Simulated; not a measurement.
# Mn2H4Te8, PBE: a self-consistent calculation at fixed positions

Program: an electronic-structure code (development build), plane waves with its own PAW datasets. The cell is a slab in vacuum. It was generated, and needn't be a real material.

## Input

Lengths are in Å, energies in eV and positions fractional. Keys for the starting density, mixing and convergence are left out.

```yaml
crystal:
  lattice:
    - [13.517214, 0.0, 0.0]
    - [0.069257, -4.051406, 0.0]
    - [0.0, 0.0, 22.87806592]
  atoms:
    - { symbol: Mn, position: [0.951709, 0.298686, 0.44957141] }
    - { symbol: Mn, position: [0.87807, 0.826963, 0.58810319] }
    - { symbol: H, position: [0.2655, 0.27868, 0.40713298] }
    - { symbol: H, position: [0.176727, 0.809343, 0.53814966] }
    - { symbol: H, position: [0.658903, 0.304568, 0.4951566] }
    - { symbol: H, position: [0.584958, 0.756878, 0.6284651] }
    - { symbol: Te, position: [0.397394, 0.839391, 0.37870522] }
    - { symbol: Te, position: [0.313843, 0.290468, 0.52249305] }
    - { symbol: Te, position: [0.590739, 0.344727, 0.3715349] }
    - { symbol: Te, position: [0.520425, 0.797619, 0.50767346] }
    - { symbol: Te, position: [0.825623, 0.824214, 0.47791882] }
    - { symbol: Te, position: [0.738709, 0.321077, 0.61309322] }
    - { symbol: Te, position: [0.081015, 0.848996, 0.41819502] }
    - { symbol: Te, position: [0.017978, 0.339461, 0.56738868] }
kpoints:
  mp_grid: { grid: [2, 5, 1], shift: [0.0, 0.5, 0.0] }
magnetization:
  spin_polarized: false
scf:
  occupations: { method: fermi_dirac, width: 0.0896 }
  lower_state_search: "off"
hamiltonian:
  pseudopotentials: { kind: paw }
  xc: pbe
efield:
  axis: 3
  dipole_correction: true
basis:
  ecutwfc: 420
```

## Result

- Free energy: -63687.0875 eV per cell, -4549.0777 eV per atom (its zero depends on the PAW datasets)
- Energy extrapolated to zero smearing: -63686.7833 eV per cell
- Valence electrons: 162
- k-points at the start of the run: 6
- Spin: not polarised

Electrons near each atom are the smooth valence density's integral over a sphere (radii in Å: Mn 1.40, H 0.66, Te 1.40). The spheres may overlap, only waves up to 11 Å⁻¹ are summed, and the values aren't ionic charges.

| Atom | Electrons |
|---|---|
| Mn 1 | 14.18 |
| Mn 2 | 14.15 |
| H 3 | 0.45 |
| H 4 | 0.45 |
| H 5 | 0.45 |
| H 6 | 0.45 |
| Te 7 | 13.78 |
| Te 8 | 13.77 |
| Te 9 | 13.83 |
| Te 10 | 13.72 |
| Te 11 | 14.03 |
| Te 12 | 13.88 |
| Te 13 | 13.94 |
| Te 14 | 13.95 |

Long-wave Fourier components of the smooth valence density, as its integral over the cell times exp(-iG·r), in electrons:

| h k l | d, Å | Re | Im |
|---|---|---|---|
| 0 0 1 | 22.878 | -140 | -8.93 |
| 1 0 0 | 13.515 | 11.6 | 20.7 |
| 1 0 1 | 11.636 | -28.3 | -1.37 |
| 1 0 -1 | 11.636 | 0.00 | -31.2 |
| 0 0 2 | 11.439 | 85.3 | 10.6 |
| 1 0 2 | 8.731 | 38.5 | -13.3 |
| 1 0 -2 | 8.731 | -2.34 | 24.4 |
| 0 0 3 | 7.626 | -25.1 | -3.81 |
| 2 0 0 | 6.758 | 23.1 | 20.9 |
| 1 0 3 | 6.642 | -30.9 | 14.0 |
| 1 0 -3 | 6.642 | -0.44 | -3.37 |
| 2 0 1 | 6.481 | -27.6 | -37.0 |
| 2 0 -1 | 6.481 | -13.9 | -4.81 |
| 2 0 2 | 5.818 | 25.3 | 43.4 |

This state isn't known to be the ground state.
